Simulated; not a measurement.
# Ba2O6MnW, PBE: a self-consistent calculation at fixed positions

Program: an electronic-structure code (development build), plane waves with its own PAW datasets. The cell is strained, with displaced atoms. It was generated, and needn't be a real material.

## Input

Lengths are in Å, energies in eV and positions fractional. Keys for the starting density, mixing and convergence are left out.

```yaml
crystal:
  lattice:
    - [0.126085, 4.150163, 4.042975]
    - [4.110439, 0.110604, 4.058456]
    - [4.126263, 4.181468, 0.09478]
  atoms:
    - { symbol: Ba, position: [0.241021, 0.255874, 0.243041] }
    - { symbol: Ba, position: [0.761429, 0.750341, 0.735469] }
    - { symbol: O, position: [0.741439, 0.245445, 0.261219] }
    - { symbol: O, position: [0.240644, 0.75595, 0.266096] }
    - { symbol: O, position: [0.249777, 0.745993, 0.747096] }
    - { symbol: O, position: [0.752574, 0.244482, 0.763987] }
    - { symbol: O, position: [0.241983, 0.260876, 0.731249] }
    - { symbol: O, position: [0.74877, 0.742048, 0.256856] }
    - { symbol: Mn, position: [0.981648, 0.002019, 0.015846] }
    - { symbol: W, position: [0.500114, 0.507667, 0.501966] }
kpoints:
  mp_grid: { grid: [4, 4, 4], shift: [0.5, 0.5, 0.5] }
magnetization:
  spin_polarized: false
scf:
  occupations: { method: fermi_dirac }
  lower_state_search: "off"
hamiltonian:
  pseudopotentials: { kind: paw }
  xc: pbe
basis:
  ecutwfc: 420
```

## Result

- Free energy: -29595.3007 eV per cell, -2959.5301 eV per atom (its zero depends on the PAW datasets)
- Energy extrapolated to zero smearing: -29595.2066 eV per cell
- Valence electrons: 85
- k-points at the start of the run: 32
- Spin: not polarised

Electrons near each atom are the smooth valence density's integral over a sphere (radii in Å: Ba 1.40, O 0.95, Mn 1.40, W 1.40). The spheres may overlap, only waves up to 11 Å⁻¹ are summed, and the values aren't ionic charges.

| Atom | Electrons |
|---|---|
| Ba 1 | 7.42 |
| Ba 2 | 7.43 |
| O 3 | 5.68 |
| O 4 | 5.67 |
| O 5 | 5.69 |
| O 6 | 5.66 |
| O 7 | 5.67 |
| O 8 | 5.73 |
| Mn 9 | 14.91 |
| W 10 | 12.87 |

Long-wave Fourier components of the smooth valence density, as the integral over the cell of the density times exp(-iG·r), in electrons:

| h k l | d, Å | Re | Im |
|---|---|---|---|
| 1 1 1 | 4.810 | 2.26 | 0.63 |
| 0 0 1 | 4.662 | 0.58 | -1.12 |
| 0 1 0 | 4.641 | 1.93 | 0.29 |
| 1 0 0 | 4.616 | 3.42 | 1.42 |
| 1 0 1 | 4.108 | 20.9 | 0.89 |
| 0 1 1 | 4.052 | 20.8 | -3.14 |
| 1 1 0 | 4.002 | 20.8 | 1.62 |
| 1 1 2 | 2.936 | 14.8 | 1.52 |
| 2 1 1 | 2.894 | 14.5 | 1.19 |
| 1 2 1 | 2.886 | 14.5 | -2.30 |
| 0 1 -1 | 2.840 | 14.2 | 0.14 |
| 1 -1 0 | 2.837 | 14.0 | 1.82 |
| 1 0 -1 | 2.810 | 13.7 | 2.36 |
| 2 1 2 | 2.512 | 4.39 | 0.79 |

This state isn't known to be the ground state. Spin polarisation was switched off, and a magnetic state may lie much lower.
